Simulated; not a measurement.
# Ag2F6Rb2, PBE: a self-consistent calculation at fixed positions

Program: an electronic-structure code (development build), plane waves with its own PAW datasets. The cell matches entry 1509323 of the Crystallography Open Database, at 1.007 times its volume per atom.

## Input

Lengths are in Å, energies in eV and positions fractional. Keys for the starting density, mixing and convergence are left out.

```yaml
crystal:
  lattice:
    - [-3.174875, 3.174875, 4.229825]
    - [3.174875, -3.174875, 4.229825]
    - [3.174875, 3.174875, -4.229825]
  atoms:
    - { symbol: Ag, position: [0.5, 0.0, 0.5] }
    - { symbol: Ag, position: [0.0, 0.5, 0.5] }
    - { symbol: F, position: [0.75, 0.25, 0.5] }
    - { symbol: F, position: [0.25, 0.75, 0.5] }
    - { symbol: Rb, position: [0.25, 0.25, 0.0] }
    - { symbol: Rb, position: [0.75, 0.75, 0.0] }
    - { symbol: F, position: [0.73, 0.23, 0.96] }
    - { symbol: F, position: [0.23, 0.27, 0.5] }
    - { symbol: F, position: [0.27, 0.77, 0.04] }
    - { symbol: F, position: [0.77, 0.73, 0.5] }
kpoints:
  mp_grid: { grid: [4, 4, 4], shift: [0.5, 0.5, 0.5] }
magnetization:
  spin_polarized: false
scf:
  occupations: { method: fermi_dirac }
  lower_state_search: "off"
hamiltonian:
  pseudopotentials: { kind: paw }
  xc: pbe
basis:
  ecutwfc: 420
```

## Result

- Free energy: -26567.9154 eV per cell, -2656.7915 eV per atom (its zero depends on the PAW datasets)
- Energy extrapolated to zero smearing: -26567.8777 eV per cell
- Valence electrons: 98
- k-points at the start of the run: 11
- Spin: not polarised

Electrons near each atom are the smooth valence density's integral over a sphere (radii in Å: Ag 1.40, F 0.96, Rb 1.40). The spheres may overlap, only waves up to 11 Å⁻¹ are summed, and the values aren't ionic charges.

| Atom | Electrons |
|---|---|
| Ag 1 | 18.07 |
| Ag 2 | 18.07 |
| F 3 | 6.68 |
| F 4 | 6.68 |
| Rb 5 | 7.44 |
| Rb 6 | 7.44 |
| F 7 | 6.67 |
| F 8 | 6.67 |
| F 9 | 6.67 |
| F 10 | 6.67 |

Long-wave Fourier components of the smooth valence density, as its integral over the cell times exp(-iG·r), in electrons:

| h k l | d, Å | Re | Im |
|---|---|---|---|
| 0 0 1 | 4.490 | -31.8 | 0.00 |
| 1 -1 0 | 4.490 | -31.8 | 0.00 |
| 1 1 -1 | 4.230 | 31.1 | 0.00 |
| 1 -1 1 | 3.175 | 24.3 | 0.00 |
| 1 -1 -1 | 3.175 | 24.3 | 0.00 |
| 0 2 -1 | 3.079 | -23.4 | 0.00 |
| 1 1 0 | 3.079 | -23.4 | 0.00 |
| 1 1 -2 | 3.079 | -23.4 | 0.00 |
| 2 0 -1 | 3.079 | -23.4 | 0.00 |
| 0 1 1 | 2.692 | 5.01 | 0.00 |
| 0 1 -2 | 2.692 | -5.01 | 0.00 |
| 1 0 1 | 2.692 | -5.01 | 0.00 |
| 1 0 -2 | 2.692 | 5.01 | 0.00 |
| 1 -2 0 | 2.692 | -5.01 | 0.00 |

This state isn't known to be the ground state.
